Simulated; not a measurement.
# Se4SnCdCu2, ωPBEh: a self-consistent calculation at fixed positions

Program: an electronic-structure code (development build), plane waves with its own PAW datasets. The cell matches entry 1531985 of the Crystallography Open Database, at 1.025 times its volume per atom.

## Input

Lengths are in Å, energies in eV and positions fractional. Keys for the starting density, mixing and convergence are left out.

```yaml
crystal:
  lattice:
    - [0.0, 5.882393, 0.0]
    - [5.882393, 0.0, 0.0]
    - [2.941196, 2.941196, -5.749543]
  atoms:
    - { symbol: Se, position: [0.39975, 0.39975, 0.7247] }
    - { symbol: Se, position: [0.60025, 0.12445, 0.2753] }
    - { symbol: Se, position: [0.87555, 0.87555, 0.7247] }
    - { symbol: Se, position: [0.12445, 0.60025, 0.2753] }
    - { symbol: Sn, position: [0.5, 0.5, 0.0] }
    - { symbol: Cd, position: [0.0, 0.0, 0.0] }
    - { symbol: Cu, position: [0.75, 0.25, 0.5] }
    - { symbol: Cu, position: [0.25, 0.75, 0.5] }
kpoints:
  mp_grid: { grid: [2, 2, 2], shift: [0, 0, 0] }
magnetization:
  spin_polarized: false
scf:
  occupations: { method: fermi_dirac }
hamiltonian:
  pseudopotentials: { kind: paw }
  xc: wpbeh
basis:
  ecutwfc: 420
```

## Result

The hybrid ran on the mesh above. Its free energy and density were then corrected to a 4×4×3 mesh, by adding the change that a PBE run showed between the two meshes.

- Free energy: -49414.2638 eV per cell, -6176.7830 eV per atom (its zero depends on the PAW datasets)
- Valence electrons: 136
- k-points at the start of the run: 4
- Spin: not polarised

Electrons near each atom are the smooth valence density's integral over a sphere (radii in Å: Se 1.40, Sn 1.40, Cd 1.40, Cu 1.40). The spheres may overlap, only waves up to 11 Å⁻¹ are summed, and the values aren't ionic charges.

| Atom | Electrons |
|---|---|
| Se 1 | 15.13 |
| Se 2 | 15.13 |
| Se 3 | 15.13 |
| Se 4 | 15.13 |
| Sn 5 | 12.33 |
| Cd 6 | 18.68 |
| Cu 7 | 18.59 |
| Cu 8 | 18.59 |

Long-wave Fourier components of the smooth valence density, as its integral over the cell times exp(-iG·r), in electrons:

| h k l | d, Å | Re | Im |
|---|---|---|---|
| 0 0 1 | 5.750 | -14.8 | 0.00 |
| 0 1 1 | 5.237 | 3.23 | 0.00 |
| 1 0 1 | 5.237 | 3.23 | 0.00 |
| 0 1 0 | 5.237 | 3.23 | 0.00 |
| 1 0 0 | 5.237 | 3.23 | 0.00 |
| 1 1 1 | 4.160 | -6.63 | 0.00 |
| 1 -1 0 | 4.160 | -6.63 | 0.00 |
| 1 1 0 | 3.370 | 53.9 | 45.9 |
| 1 -1 1 | 3.370 | 53.9 | 45.9 |
| 1 -1 -1 | 3.370 | 53.9 | -45.9 |
| 1 1 2 | 3.370 | 53.9 | -45.9 |
| 0 1 2 | 3.211 | 8.53 | 0.00 |
| 0 1 -1 | 3.211 | 8.53 | 0.00 |
| 1 0 2 | 3.211 | 8.53 | 0.00 |

This state isn't known to be the ground state.
